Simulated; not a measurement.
# F4Ni2, PBE with spin-orbit coupling: a self-consistent calculation at fixed positions

Program: an electronic-structure code (development build), plane waves with its own PAW datasets. The cell is strained, with displaced atoms. It was generated, and needn't be a real material.

## Input

Lengths are in Å, energies in eV and positions fractional. Keys for the starting density, mixing and convergence are left out.

```yaml
crystal:
  lattice:
    - [4.437297, -0.00479, 0.033958]
    - [-0.00479, 4.493978, 0.015502]
    - [0.02252, 0.010281, 2.973114]
  atoms:
    - { symbol: F, position: [0.346821, 0.229739, 0.944108] }
    - { symbol: F, position: [0.198867, 0.807841, 0.519775] }
    - { symbol: F, position: [0.713819, 0.685281, 0.977048] }
    - { symbol: F, position: [0.79136, 0.140882, 0.485335] }
    - { symbol: Ni, position: [0.991418, 0.99021, 0.009008], spin: 2, spin_axis: [0.00757, 0.00346, 0.99997] }
    - { symbol: Ni, position: [0.500655, 0.524407, 0.52088], spin: -2, spin_axis: [0.00757, 0.00346, 0.99997] }
kpoints:
  mp_grid: { grid: [4, 4, 6], shift: [0.5, 0.5, 0.0] }
magnetization:
  noncollinear: true
  spin_orbit: true
scf:
  occupations: { method: fermi_dirac }
hamiltonian:
  pseudopotentials: { kind: paw_fr }
  xc: pbe
basis:
  ecutwfc: 420
```

## Result

- Free energy: -14911.0331 eV per cell, -2485.1722 eV per atom (its zero depends on the PAW datasets)
- Energy extrapolated to zero smearing: -14911.0316 eV per cell
- Valence electrons: 64
- k-points at the start of the run: 96
- Spin: spinor wavefunctions
- Total spin moment of the cell: about (0.0, 0.0, 0.0) μB

Electrons near each atom are the smooth valence density's integral over a sphere (radii in Å: F 0.96, Ni 1.38). The spheres may overlap, only waves up to 11 Å⁻¹ are summed, and the values aren't ionic charges. The spin moments are the program's own, under a smooth weight round each atom that overlaps its neighbours', so an atom can show some of a neighbour's spin and they needn't add up to the total.

| Atom | Electrons | Spin moment (x, y, z), μB |
|---|---|---|
| F 1 | 6.74 | 0.00, -0.01, -0.04 |
| F 2 | 6.81 | 0.00, 0.02, 0.08 |
| F 3 | 6.82 | 0.01, -0.01, -0.11 |
| F 4 | 6.80 | -0.01, 0.04, 0.22 |
| Ni 5 | 18.67 | -0.11, 0.29, 1.50 |
| Ni 6 | 18.05 | 0.12, -0.26, -1.52 |

Long-wave Fourier components of the smooth valence density, as its integral over the cell times exp(-iG·r), in electrons:

| h k l | d, Å | Re | Im |
|---|---|---|---|
| 0 1 0 | 4.494 | 4.71 | 3.80 |
| 1 0 0 | 4.437 | -1.44 | 1.95 |
| 1 -1 0 | 3.161 | 29.3 | -1.80 |
| 1 1 0 | 3.154 | 28.4 | 0.78 |
| 0 0 1 | 2.973 | -0.23 | 3.83 |
| 0 1 1 | 2.487 | 18.0 | -4.40 |
| 1 0 1 | 2.487 | 19.6 | -1.88 |
| 0 1 -1 | 2.471 | 18.1 | 0.44 |
| 1 0 -1 | 2.453 | 16.0 | 4.74 |
| 0 2 0 | 2.247 | 10.7 | -7.87 |
| 2 0 0 | 2.219 | 9.83 | 2.89 |
| 1 1 1 | 2.180 | -15.0 | -0.07 |
| 1 -1 1 | 2.172 | 14.8 | -3.66 |
| 1 -1 -1 | 2.159 | 11.7 | -8.34 |

This state isn't known to be the ground state.
